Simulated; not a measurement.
# Fe2V4O8, a composed functional: a self-consistent calculation at fixed positions

Program: an electronic-structure code (development build), plane waves with its own PAW datasets. The cell is disordered. It was generated, and needn't be a real material.

## Input

Lengths are in Å, energies in eV and positions fractional. Keys for the starting density, mixing and convergence are left out.

```yaml
crystal:
  lattice:
    - [5.514899, 0.007572, 0.522849]
    - [-1.068156, 5.31599, 0.405616]
    - [0.601722, -0.242012, 5.92377]
  atoms:
    - { symbol: Fe, position: [0.196887, 0.735654, 0.911365] }
    - { symbol: Fe, position: [0.814582, 0.939756, 0.766352] }
    - { symbol: V, position: [0.048427, 0.116797, 0.173797] }
    - { symbol: V, position: [0.715077, 0.642535, 0.167409] }
    - { symbol: V, position: [0.455857, 0.046949, 0.534588] }
    - { symbol: V, position: [0.876946, 0.453487, 0.55843] }
    - { symbol: O, position: [0.142019, 0.24585, 0.727594] }
    - { symbol: O, position: [0.336417, 0.604329, 0.579434] }
    - { symbol: O, position: [0.481983, 0.038462, 0.979175] }
    - { symbol: O, position: [0.472413, 0.250016, 0.186803] }
    - { symbol: O, position: [0.355802, 0.814772, 0.225311] }
    - { symbol: O, position: [0.930088, 0.382556, 0.927357] }
    - { symbol: O, position: [0.274491, 0.403699, 0.370419] }
    - { symbol: O, position: [0.39282, 0.43497, 0.977974] }
kpoints:
  mp_grid: { grid: [4, 4, 3], shift: [0.5, 0.5, 0.5] }
magnetization:
  spin_polarized: false
scf:
  occupations: { method: gaussian, width: 0.0293 }
  lower_state_search: "off"
hamiltonian:
  pseudopotentials: { kind: paw }
  xc: { exchange: { rpbe: 0.77, slater: 0.23 }, correlation: vwn5 }
basis:
  ecutwfc: 420
```

## Result

- Free energy: -25223.4824 eV per cell, -1801.6773 eV per atom (its zero depends on the PAW datasets)
- Energy extrapolated to zero smearing: -25223.4779 eV per cell
- Valence electrons: 132
- k-points at the start of the run: 24
- Spin: not polarised

Electrons near each atom are the smooth valence density's integral over a sphere (radii in Å: Fe 1.40, V 1.40, O 0.95). The spheres may overlap, only waves up to 11 Å⁻¹ are summed, and the values aren't ionic charges.

| Atom | Electrons |
|---|---|
| Fe 1 | 15.48 |
| Fe 2 | 15.29 |
| V 3 | 11.67 |
| V 4 | 11.75 |
| V 5 | 11.68 |
| V 6 | 11.66 |
| O 7 | 5.46 |
| O 8 | 5.46 |
| O 9 | 5.47 |
| O 10 | 5.52 |
| O 11 | 5.46 |
| O 12 | 5.52 |
| O 13 | 5.51 |
| O 14 | 5.46 |

Long-wave Fourier components of the smooth valence density, as the integral over the cell of the density times exp(-iG·r), in electrons:

| h k l | d, Å | Re | Im |
|---|---|---|---|
| 0 0 1 | 5.837 | 12.5 | 6.24 |
| 0 1 0 | 5.334 | 2.92 | 1.55 |
| 1 0 0 | 5.331 | 2.04 | -9.30 |
| 1 0 1 | 4.401 | 1.20 | 7.71 |
| 1 -1 0 | 4.199 | -4.44 | 5.20 |
| 0 1 1 | 4.046 | -2.19 | 16.9 |
| 0 1 -1 | 3.838 | 9.18 | 3.61 |
| 1 -1 1 | 3.614 | -3.64 | -14.7 |
| 1 0 -1 | 3.594 | 9.20 | -16.1 |
| 1 1 0 | 3.451 | -6.87 | -1.31 |
| 1 -1 -1 | 3.235 | 17.2 | 12.0 |
| 1 1 1 | 3.211 | -2.54 | 4.61 |
| 0 0 2 | 2.919 | 0.39 | -9.21 |
| 1 0 2 | 2.808 | 0.83 | -7.51 |

This state isn't known to be the ground state. Spin polarisation was switched off, and a magnetic state may lie much lower.
